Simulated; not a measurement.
# Mn2Ba2Rh2, a composed functional: a self-consistent calculation at fixed positions

Program: an electronic-structure code (development build), plane waves with its own PAW datasets. The cell is a known structure type with other elements put in, at an estimated volume. It was generated, and needn't be a real material.

## Input

Lengths are in Å, energies in eV and positions fractional. Keys for the starting density, mixing and convergence are left out.

```yaml
crystal:
  lattice:
    - [4.39924, 0.0, 0.0]
    - [0.0, 4.39924, 0.0]
    - [0.0, 0.0, 7.742662]
  atoms:
    - { symbol: Mn, position: [0.0, 0.0, 0.0] }
    - { symbol: Mn, position: [0.5, 0.5, 0.0] }
    - { symbol: Ba, position: [0.5, 0.0, 0.668] }
    - { symbol: Ba, position: [0.0, 0.5, 0.332] }
    - { symbol: Rh, position: [0.5, 0.0, 0.1905] }
    - { symbol: Rh, position: [0.0, 0.5, 0.8095] }
kpoints:
  mp_grid: { grid: [4, 4, 3], shift: [0.5, 0.5, 0.0] }
magnetization:
  spin_polarized: false
scf:
  occupations: { method: gaussian, width: 0.0742 }
  lower_state_search: "off"
hamiltonian:
  pseudopotentials: { kind: paw }
  xc: { exchange: r2scan, correlation: pbesol }
basis:
  ecutwfc: 500
```

## Result

- Free energy: -32606.3256 eV per cell, -5434.3876 eV per atom (its zero depends on the PAW datasets)
- Energy extrapolated to zero smearing: -32606.3020 eV per cell
- Valence electrons: 84
- k-points at the start of the run: 6
- Spin: not polarised

Electrons near each atom are the smooth valence density's integral over a sphere (radii in Å: Mn 1.40, Ba 1.40, Rh 1.40). The spheres may overlap, only waves up to 11 Å⁻¹ are summed, and the values aren't ionic charges.

| Atom | Electrons |
|---|---|
| Mn 1 | 14.25 |
| Mn 2 | 14.25 |
| Ba 3 | 7.42 |
| Ba 4 | 7.42 |
| Rh 5 | 16.20 |
| Rh 6 | 16.20 |

Long-wave Fourier components of the smooth valence density, as its integral over the cell times exp(-iG·r), in electrons:

| h k l | d, Å | Re | Im |
|---|---|---|---|
| 0 0 1 | 7.743 | 31.7 | 0.00 |
| 0 0 2 | 3.871 | -0.51 | 0.00 |
| 0 1 1 | 3.825 | 0.00 | -15.2 |
| 0 1 -1 | 3.825 | 0.00 | 15.2 |
| 1 0 1 | 3.825 | 0.00 | 15.2 |
| 1 0 -1 | 3.825 | 0.00 | -15.2 |
| 1 1 0 | 3.111 | -8.19 | 0.00 |
| 1 -1 0 | 3.111 | -8.19 | 0.00 |
| 0 1 2 | 2.906 | 0.00 | -19.7 |
| 0 1 -2 | 2.906 | 0.00 | 19.7 |
| 1 0 2 | 2.906 | 0.00 | 19.7 |
| 1 0 -2 | 2.906 | 0.00 | -19.7 |
| 1 1 1 | 2.886 | 15.9 | 0.00 |
| 1 1 -1 | 2.886 | 15.9 | 0.00 |

This state isn't known to be the ground state.
